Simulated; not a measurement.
# La4Bi2Fe4, r2SCAN: a self-consistent calculation at fixed positions

Program: an electronic-structure code (development build), plane waves with its own PAW datasets. The cell is a known structure type with other elements put in, at an estimated volume. It was generated, and needn't be a real material.

## Input

Lengths are in Å, energies in eV and positions fractional. Keys for the starting density, mixing and convergence are left out.

```yaml
crystal:
  lattice:
    - [3.936265, 0.0, 0.0]
    - [-1.968132, 3.408908, 0.0]
    - [0.0, 0.0, 17.261474]
  atoms:
    - { symbol: La, position: [0.0, 0.0, 0.39078] }
    - { symbol: La, position: [0.0, 0.0, 0.89078] }
    - { symbol: La, position: [0.0, 0.0, 0.10922] }
    - { symbol: La, position: [0.0, 0.0, 0.60922] }
    - { symbol: Bi, position: [0.6667, 0.3333, 0.25] }
    - { symbol: Bi, position: [0.3334, 0.6667, 0.75] }
    - { symbol: Fe, position: [0.6667, 0.3333, 0.50262] }
    - { symbol: Fe, position: [0.3334, 0.6667, 0.00262] }
    - { symbol: Fe, position: [0.6667, 0.3333, 0.99738] }
    - { symbol: Fe, position: [0.3333, 0.6666, 0.49738] }
kpoints:
  mp_grid: { grid: [5, 5, 1], shift: [0.0, 0.0, 0.5] }
magnetization:
  spin_polarized: false
scf:
  occupations: { method: fermi_dirac }
  lower_state_search: "off"
hamiltonian:
  pseudopotentials: { kind: paw }
  xc: r2scan
basis:
  ecutwfc: 500
```

## Result

- Free energy: -67823.6136 eV per cell, -6782.3614 eV per atom (its zero depends on the PAW datasets)
- Energy extrapolated to zero smearing: -67823.4440 eV per cell
- Valence electrons: 138
- k-points at the start of the run: 13
- Spin: not polarised

Electrons near each atom are the smooth valence density's integral over a sphere (radii in Å: La 1.40, Bi 1.40, Fe 1.40). The spheres may overlap, only waves up to 11 Å⁻¹ are summed, and the values aren't ionic charges.

| Atom | Electrons |
|---|---|
| La 1 | 8.33 |
| La 2 | 8.33 |
| La 3 | 8.33 |
| La 4 | 8.33 |
| Bi 5 | 13.00 |
| Bi 6 | 13.00 |
| Fe 7 | 16.16 |
| Fe 8 | 16.16 |
| Fe 9 | 16.16 |
| Fe 10 | 16.16 |

Long-wave Fourier components of the smooth valence density, as its integral over the cell times exp(-iG·r), in electrons:

| h k l | d, Å | Re | Im |
|---|---|---|---|
| 0 0 2 | 8.631 | 41.3 | 0.00 |
| 0 0 4 | 4.315 | 52.0 | 0.00 |
| 0 1 0 | 3.409 | -14.0 | 0.00 |
| 1 0 0 | 3.409 | -14.0 | 0.01 |
| 1 -1 0 | 3.409 | -14.0 | 0.01 |
| 0 1 1 | 3.344 | -14.7 | 0.00 |
| 0 1 -1 | 3.344 | 14.7 | 0.00 |
| 1 0 1 | 3.344 | 14.7 | 0.00 |
| 1 0 -1 | 3.344 | -14.7 | 0.01 |
| 1 -1 1 | 3.344 | -14.7 | 0.00 |
| 1 -1 -1 | 3.344 | 14.7 | 0.00 |
| 0 1 2 | 3.171 | -11.8 | 0.00 |
| 0 1 -2 | 3.171 | -11.8 | 0.00 |
| 1 0 2 | 3.171 | -11.8 | 0.00 |

This state isn't known to be the ground state.
